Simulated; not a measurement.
# Tb2As2Pd2, a composed functional: a self-consistent calculation at fixed positions

Program: an electronic-structure code (development build), plane waves with its own PAW datasets. The cell is a known structure type with other elements put in, at an estimated volume. It was generated, and needn't be a real material.

## Input

Lengths are in Å, energies in eV and positions fractional. Keys for the starting density, mixing and convergence are left out.

```yaml
crystal:
  lattice:
    - [2.150016, 3.723936, 0.0]
    - [-2.150016, 3.723936, 0.0]
    - [0.0, 0.0, 7.7193]
  atoms:
    - { symbol: Tb, position: [0.0, 0.0, 0.0] }
    - { symbol: Tb, position: [0.0, 0.0, 0.5] }
    - { symbol: As, position: [0.3333, 0.3334, 0.25] }
    - { symbol: As, position: [0.6666, 0.6667, 0.75] }
    - { symbol: Pd, position: [0.3333, 0.3334, 0.75] }
    - { symbol: Pd, position: [0.6666, 0.6667, 0.25] }
kpoints:
  mp_grid: { grid: [5, 5, 3], shift: [0.0, 0.0, 0.5] }
magnetization:
  spin_polarized: false
scf:
  occupations: { method: fermi_dirac }
  lower_state_search: "off"
hamiltonian:
  pseudopotentials: { kind: paw }
  xc:
    exchange: { pbe: { weight: 1.0, kappa: 0.785, mu: 0.17 } }
    correlation: { pbe: { weight: 1.0, beta: 0.0587 } }
basis:
  ecutwfc: 420
```

## Result

- Free energy: -43313.7154 eV per cell, -7218.9526 eV per atom (its zero depends on the PAW datasets)
- Energy extrapolated to zero smearing: -43312.8667 eV per cell
- Valence electrons: 104
- k-points at the start of the run: 18
- Spin: not polarised

Electrons near each atom are the smooth valence density's integral over a sphere (radii in Å: Tb 1.40, As 1.40, Pd 1.40). The spheres may overlap, only waves up to 11 Å⁻¹ are summed, and the values aren't ionic charges.

| Atom | Electrons |
|---|---|
| Tb 1 | 16.83 |
| Tb 2 | 16.83 |
| As 3 | 14.30 |
| As 4 | 14.30 |
| Pd 5 | 17.49 |
| Pd 6 | 17.49 |

Long-wave Fourier components of the smooth valence density, as the integral over the cell of the density times exp(-iG·r), in electrons:

| h k l | d, Å | Re | Im |
|---|---|---|---|
| 0 0 2 | 3.860 | -23.1 | 0.00 |
| 0 1 0 | 3.724 | 1.94 | 0.01 |
| 1 0 0 | 3.724 | 1.94 | -0.01 |
| 1 1 0 | 3.724 | 1.95 | 0.00 |
| 0 1 1 | 3.354 | 3.21 | 0.00 |
| 0 1 -1 | 3.354 | -3.21 | 0.00 |
| 1 0 1 | 3.354 | 3.21 | 0.00 |
| 1 0 -1 | 3.354 | -3.21 | 0.00 |
| 1 1 1 | 3.354 | -3.21 | 0.00 |
| 1 1 -1 | 3.354 | 3.21 | 0.00 |
| 0 1 2 | 2.680 | 41.0 | -0.01 |
| 0 1 -2 | 2.680 | 41.0 | -0.01 |
| 1 0 2 | 2.680 | 41.0 | 0.01 |
| 1 0 -2 | 2.680 | 41.0 | 0.01 |

This state isn't known to be the ground state. Spin polarisation was switched off, and a magnetic state may lie much lower.
